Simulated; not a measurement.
# Lu2O2Se, PBE with spin-orbit coupling: a self-consistent calculation at fixed positions

Program: an electronic-structure code (development build), plane waves with its own PAW datasets. The cell is a known structure type with other elements put in, at an estimated volume. It was generated, and needn't be a real material.

## Input

Lengths are in Å, energies in eV and positions fractional. Keys for the starting density, mixing and convergence are left out.

```yaml
crystal:
  lattice:
    - [1.94119, 3.362236, 0.0]
    - [-1.94119, 3.362236, 0.0]
    - [0.0, 0.0, 6.795596]
  atoms:
    - { symbol: Lu, position: [0.3333, 0.3334, 0.29] }
    - { symbol: Lu, position: [0.6667, 0.6666, 0.71] }
    - { symbol: O, position: [0.3333, 0.3334, 0.62] }
    - { symbol: O, position: [0.6667, 0.6666, 0.38] }
    - { symbol: Se, position: [0.0, 0.0, 0.0] }
kpoints:
  mp_grid: { grid: [5, 5, 3], shift: [0.0, 0.0, 0.0] }
magnetization:
  noncollinear: true
  spin_orbit: true
scf:
  occupations: { method: gaussian, width: 0.0977 }
hamiltonian:
  pseudopotentials: { kind: paw_fr }
  xc: pbe
basis:
  ecutwfc: 420
```

## Result

- Free energy: -36113.1640 eV per cell, -7222.6328 eV per atom (its zero depends on the PAW datasets)
- Energy extrapolated to zero smearing: -36113.1640 eV per cell
- Valence electrons: 78
- k-points at the start of the run: 24
- Spin: spinor wavefunctions, with every site's spin moment under 0.01 μB

Electrons near each atom are the smooth valence density's integral over a sphere (radii in Å: Lu 1.40, O 0.95, Se 1.40). The spheres may overlap, only waves up to 11 Å⁻¹ are summed, and the values aren't ionic charges.

| Atom | Electrons |
|---|---|
| Lu 1 | 22.87 |
| Lu 2 | 22.87 |
| O 3 | 5.69 |
| O 4 | 5.69 |
| Se 5 | 15.17 |

Long-wave Fourier components of the smooth valence density, as its integral over the cell times exp(-iG·r), in electrons:

| h k l | d, Å | Re | Im |
|---|---|---|---|
| 0 0 1 | 6.796 | -4.88 | 0.00 |
| 0 0 2 | 3.398 | -19.7 | 0.00 |
| 0 1 0 | 3.362 | -11.5 | 0.00 |
| 1 0 0 | 3.362 | -11.4 | 0.00 |
| 1 1 0 | 3.362 | -11.4 | 0.00 |
| 0 1 1 | 3.014 | -4.80 | 0.00 |
| 0 1 -1 | 3.014 | 42.1 | 0.00 |
| 1 0 1 | 3.014 | -4.82 | 0.00 |
| 1 0 -1 | 3.014 | 42.1 | 0.00 |
| 1 1 1 | 3.014 | 42.1 | 0.00 |
| 1 1 -1 | 3.014 | -4.82 | 0.00 |
| 0 1 2 | 2.390 | 27.7 | 0.00 |
| 0 1 -2 | 2.390 | 16.1 | 0.00 |
| 1 0 2 | 2.390 | 27.7 | 0.00 |

This state isn't known to be the ground state.
